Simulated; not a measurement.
# Mo2C3Er2, a composed functional: a self-consistent calculation at fixed positions

Program: an electronic-structure code (development build), plane waves with its own PAW datasets. The cell matches entry 1521829 of the Crystallography Open Database, at 1.038 times its volume per atom.

## Input

Lengths are in Å, energies in eV and positions fractional. Keys for the starting density, mixing and convergence are left out.

```yaml
crystal:
  lattice:
    - [0.0, 3.34995, 0.0]
    - [5.851377, -1.674975, 0.0]
    - [2.071334, 0.0, -5.318167]
  atoms:
    - { symbol: Mo, position: [0.1516, 0.3032, 0.6722] }
    - { symbol: Mo, position: [0.8484, 0.6968, 0.3278] }
    - { symbol: C, position: [0.0, 0.0, 0.0] }
    - { symbol: Er, position: [0.3896, 0.7792, 0.8278] }
    - { symbol: Er, position: [0.6104, 0.2208, 0.1722] }
    - { symbol: C, position: [0.7511, 0.5022, 0.7382] }
    - { symbol: C, position: [0.2489, 0.4978, 0.2618] }
kpoints:
  mp_grid: { grid: [6, 4, 4], shift: [0.0, 0.5, 0.5] }
magnetization:
  spin_polarized: false
scf:
  occupations: { method: fermi_dirac, width: 0.0907 }
  lower_state_search: "off"
hamiltonian:
  pseudopotentials: { kind: paw }
  xc: { exchange: slater, correlation: lyp }
basis:
  ecutwfc: 420
```

## Result

- Free energy: -33850.2269 eV per cell, -4835.7467 eV per atom (its zero depends on the PAW datasets)
- Energy extrapolated to zero smearing: -33849.7684 eV per cell
- Valence electrons: 84
- k-points at the start of the run: 48
- Spin: not polarised

Electrons near each atom are the smooth valence density's integral over a sphere (radii in Å: Mo 1.40, C 1.06, Er 1.40). The spheres may overlap, only waves up to 11 Å⁻¹ are summed, and the values aren't ionic charges.

| Atom | Electrons |
|---|---|
| Mo 1 | 12.88 |
| Mo 2 | 12.88 |
| C 3 | 3.82 |
| Er 4 | 20.16 |
| Er 5 | 20.16 |
| C 6 | 3.79 |
| C 7 | 3.79 |

Long-wave Fourier components of the smooth valence density, as its integral over the cell times exp(-iG·r), in electrons:

| h k l | d, Å | Re | Im |
|---|---|---|---|
| 0 1 0 | 5.452 | -4.04 | 0.00 |
| 0 0 1 | 5.318 | 10.0 | 0.00 |
| 0 1 1 | 4.769 | -3.50 | 0.00 |
| 0 1 -1 | 3.261 | 20.9 | 0.00 |
| 1 0 0 | 3.202 | -11.2 | 0.00 |
| 1 -1 0 | 3.202 | -11.2 | 0.00 |
| 0 2 1 | 2.889 | -22.0 | 0.00 |
| 1 0 1 | 2.882 | 10.0 | 0.00 |
| 1 -1 -1 | 2.882 | 10.0 | 0.00 |
| 0 1 2 | 2.828 | -27.5 | 0.00 |
| 0 2 0 | 2.726 | -29.8 | 0.00 |
| 0 0 2 | 2.659 | -24.3 | 0.00 |
| 1 0 -1 | 2.623 | -31.5 | 0.00 |
| 1 -1 1 | 2.623 | -31.5 | 0.00 |

This state isn't known to be the ground state.
